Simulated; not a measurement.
# PdS, r2SCAN +U: a self-consistent calculation at fixed positions

Program: an electronic-structure code (development build), plane waves with its own PAW datasets. The cell is a known structure type with other elements put in, at an estimated volume. It was generated, and needn't be a real material.

## Input

Lengths are in Å, energies in eV and positions fractional. Keys for the starting density, mixing and convergence are left out.

```yaml
crystal:
  lattice:
    - [0.0, 2.7025273, 2.7025273]
    - [2.7025273, 0.0, 2.7025273]
    - [2.7025273, 2.7025273, 0.0]
  atoms:
    - { symbol: Pd, position: [0.0, 0.0, 0.0], spin: 2.0 }
    - { symbol: S, position: [0.5, 0.5, 0.5] }
kpoints:
  mp_grid: { grid: [6, 6, 6], shift: [0.0, 0.0, 0.0] }
magnetization:
  spin_polarized: true
scf:
  occupations: { method: gaussian, width: 0.0347 }
hamiltonian:
  pseudopotentials: { kind: paw }
  xc: r2scan
  hubbard:
    projectors: all-electron-ortho-atomic
    sites: [{ species: Pd, l: d, u_eff: 2.65 }]
basis:
  ecutwfc: 500
```

## Result

- Free energy: -7890.5873 eV per cell, -3945.2937 eV per atom (its zero depends on the PAW datasets)
- Energy extrapolated to zero smearing: -7890.5870 eV per cell
- Valence electrons: 24
- k-points at the start of the run: 16
- Spin: collinear, with every site's spin moment under 0.01 μB

Electrons near each atom are the smooth valence density's integral over a sphere (radii in Å: Pd 1.40, S 1.32). The spheres may overlap, only waves up to 11 Å⁻¹ are summed, and the values aren't ionic charges.

| Atom | Electrons |
|---|---|
| Pd 1 | 17.00 |
| S 2 | 5.09 |

Eigenvalues of the Hubbard occupation matrices (spin up; spin down):

- Pd 1 4d: 0.80 0.80 0.99 0.99 0.99; 0.80 0.80 0.99 0.99 0.99

Long-wave Fourier components of the smooth valence density, as the integral over the cell of the density times exp(-iG·r), in electrons:

| h k l | d, Å | Re | Im |
|---|---|---|---|
| 0 0 1 | 3.121 | 9.28 | 0.00 |
| 0 1 0 | 3.121 | 9.28 | 0.00 |
| 1 0 0 | 3.121 | 9.28 | 0.00 |
| 1 1 1 | 3.121 | 9.28 | 0.00 |
| 0 1 1 | 2.703 | 12.7 | 0.00 |
| 1 0 1 | 2.703 | 12.7 | 0.00 |
| 1 1 0 | 2.703 | 12.7 | 0.00 |
| 1 2 1 | 1.911 | 7.55 | 0.00 |
| 2 1 1 | 1.911 | 7.55 | 0.00 |
| 0 1 -1 | 1.911 | 7.55 | 0.00 |
| 1 0 -1 | 1.911 | 7.55 | 0.00 |
| 1 1 2 | 1.911 | 7.55 | 0.00 |
| 1 -1 0 | 1.911 | 7.55 | 0.00 |
| 0 1 2 | 1.630 | 5.01 | 0.00 |

This state isn't known to be the ground state.
